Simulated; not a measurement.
# K2OsBr6, r2SCAN: a self-consistent calculation at fixed positions

Program: an electronic-structure code (development build), plane waves with its own PAW datasets. The cell is a slab in vacuum. It was generated, and needn't be a real material.

## Input

Lengths are in Å, energies in eV and positions fractional. Keys for the starting density, mixing and convergence are left out.

```yaml
crystal:
  lattice:
    - [7.38996, 0.0, 0.0]
    - [3.496018, 6.531689, 0.0]
    - [0.0, 0.0, 20.30054207]
  atoms:
    - { symbol: K, position: [0.499962, 0.485853, 0.57151674] }
    - { symbol: K, position: [0.826315, 0.837478, 0.42113679] }
    - { symbol: Os, position: [0.157001, 0.16679, 0.51006967] }
    - { symbol: Br, position: [0.501871, 0.98846, 0.58129197] }
    - { symbol: Br, position: [0.34349, 0.352042, 0.4273773] }
    - { symbol: Br, position: [0.832672, 0.318638, 0.41870803] }
    - { symbol: Br, position: [0.041631, 0.982083, 0.57375187] }
    - { symbol: Br, position: [0.016071, 0.47067, 0.5807321] }
    - { symbol: Br, position: [0.311495, 0.878621, 0.42658826] }
kpoints:
  mp_grid: { grid: [3, 3, 1], shift: [0.0, 0.0, 0.0] }
magnetization:
  spin_polarized: false
scf:
  occupations: { method: fermi_dirac, width: 0.0255 }
  lower_state_search: "off"
hamiltonian:
  pseudopotentials: { kind: paw }
  xc: r2scan
efield:
  axis: 3
  dipole_correction: true
basis:
  ecutwfc: 500
```

## Result

- Free energy: -31246.9137 eV per cell, -3471.8793 eV per atom (its zero depends on the PAW datasets)
- Energy extrapolated to zero smearing: -31246.8882 eV per cell
- Valence electrons: 76
- k-points at the start of the run: 5
- Spin: not polarised

Electrons near each atom are the smooth valence density's integral over a sphere (radii in Å: K 1.40, Os 1.40, Br 1.40). The spheres may overlap, only waves up to 11 Å⁻¹ are summed, and the values aren't ionic charges.

| Atom | Electrons |
|---|---|
| K 1 | 7.77 |
| K 2 | 7.77 |
| Os 3 | 14.54 |
| Br 4 | 6.04 |
| Br 5 | 6.01 |
| Br 6 | 6.01 |
| Br 7 | 6.20 |
| Br 8 | 6.12 |
| Br 9 | 6.08 |

Long-wave Fourier components of the smooth valence density, as its integral over the cell times exp(-iG·r), in electrons:

| h k l | d, Å | Re | Im |
|---|---|---|---|
| 0 0 1 | 20.300 | -67.9 | 0.92 |
| 0 0 2 | 10.150 | 46.8 | -1.74 |
| 0 0 3 | 6.767 | -20.3 | 2.45 |
| 0 1 0 | 6.532 | 7.55 | -12.4 |
| 1 0 0 | 6.515 | 6.56 | -12.2 |
| 1 1 0 | 6.348 | -4.95 | -11.7 |
| 0 1 1 | 6.218 | -6.11 | 11.0 |
| 0 1 -1 | 6.218 | -8.39 | 13.1 |
| 1 0 1 | 6.204 | -3.70 | 11.1 |
| 1 0 -1 | 6.204 | -9.05 | 13.1 |
| 1 1 1 | 6.058 | 6.66 | 11.2 |
| 1 1 -1 | 6.058 | 2.71 | 11.7 |
| 0 1 2 | 5.493 | 4.21 | -9.28 |
| 0 1 -2 | 5.493 | 8.76 | -13.2 |

This state isn't known to be the ground state.
